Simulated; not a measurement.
# Na3SO4F, r2SCAN: a self-consistent calculation at fixed positions

Program: an electronic-structure code (development build), plane waves with its own PAW datasets. The cell is a known structure type with other elements put in, at an estimated volume, with no exact symmetry. It was generated, and needn't be a real material.

## Input

Lengths are in Å, energies in eV and positions fractional. Keys for the starting density, mixing and convergence are left out.

```yaml
crystal:
  lattice:
    - [4.93958888, 0.12554321, -0.04042722]
    - [-0.02967842, 4.80021942, 0.10977809]
    - [-0.1996156, -0.05129375, 4.64325084]
  atoms:
    - { symbol: Na, position: [0.533677, 0.498265, 0.992966] }
    - { symbol: Na, position: [0.997771, 0.50552, 0.476183] }
    - { symbol: Na, position: [0.474117, 0.017193, 0.498078] }
    - { symbol: S, position: [0.493434, 0.500619, 0.527694] }
    - { symbol: O, position: [0.325291, 0.328085, 0.313359] }
    - { symbol: O, position: [0.666576, 0.667235, 0.332505] }
    - { symbol: O, position: [0.330102, 0.699871, 0.663934] }
    - { symbol: O, position: [0.656401, 0.323723, 0.668114] }
    - { symbol: F, position: [0.987702, 0.00779, 0.998615] }
kpoints:
  mp_grid: { grid: [4, 4, 4], shift: [0.0, 0.5, 0.0] }
magnetization:
  spin_polarized: false
scf:
  occupations: { method: fermi_dirac, width: 0.0196 }
  lower_state_search: "off"
hamiltonian:
  pseudopotentials: { kind: paw }
  xc: r2scan
basis:
  ecutwfc: 500
```

## Result

- Free energy: -8451.6481 eV per cell, -939.0720 eV per atom (its zero depends on the PAW datasets)
- Energy extrapolated to zero smearing: -8451.6481 eV per cell
- Valence electrons: 64
- k-points at the start of the run: 32
- Spin: not polarised

Electrons near each atom are the smooth valence density's integral over a sphere (radii in Å: Na 1.40, S 1.32, O 0.95, F 0.96). The spheres may overlap, only waves up to 11 Å⁻¹ are summed, and the values aren't ionic charges.

| Atom | Electrons |
|---|---|
| Na 1 | 9.81 |
| Na 2 | 9.26 |
| Na 3 | 9.87 |
| S 4 | 11.48 |
| O 5 | 6.04 |
| O 6 | 6.08 |
| O 7 | 6.15 |
| O 8 | 6.36 |
| F 9 | 6.66 |

Long-wave Fourier components of the smooth valence density, as the integral over the cell of the density times exp(-iG·r), in electrons:

| h k l | d, Å | Re | Im |
|---|---|---|---|
| 1 0 0 | 4.934 | -15.7 | 0.45 |
| 0 1 0 | 4.800 | -14.4 | -0.68 |
| 0 0 1 | 4.641 | -14.9 | -0.70 |
| 1 1 0 | 3.475 | 6.12 | -1.87 |
| 1 0 -1 | 3.471 | 6.89 | 4.74 |
| 1 -1 0 | 3.407 | 5.93 | -3.42 |
| 0 1 1 | 3.359 | 5.15 | 0.78 |
| 0 1 -1 | 3.315 | 5.92 | -1.82 |
| 1 0 1 | 3.297 | 6.05 | 1.01 |
| 1 1 -1 | 2.818 | 20.2 | -13.8 |
| 1 -1 -1 | 2.807 | 20.4 | 12.0 |
| 1 1 1 | 2.747 | 20.6 | 12.9 |
| 1 -1 1 | 2.689 | 21.3 | -8.80 |
| 2 0 0 | 2.467 | 16.1 | -0.10 |

This state isn't known to be the ground state.
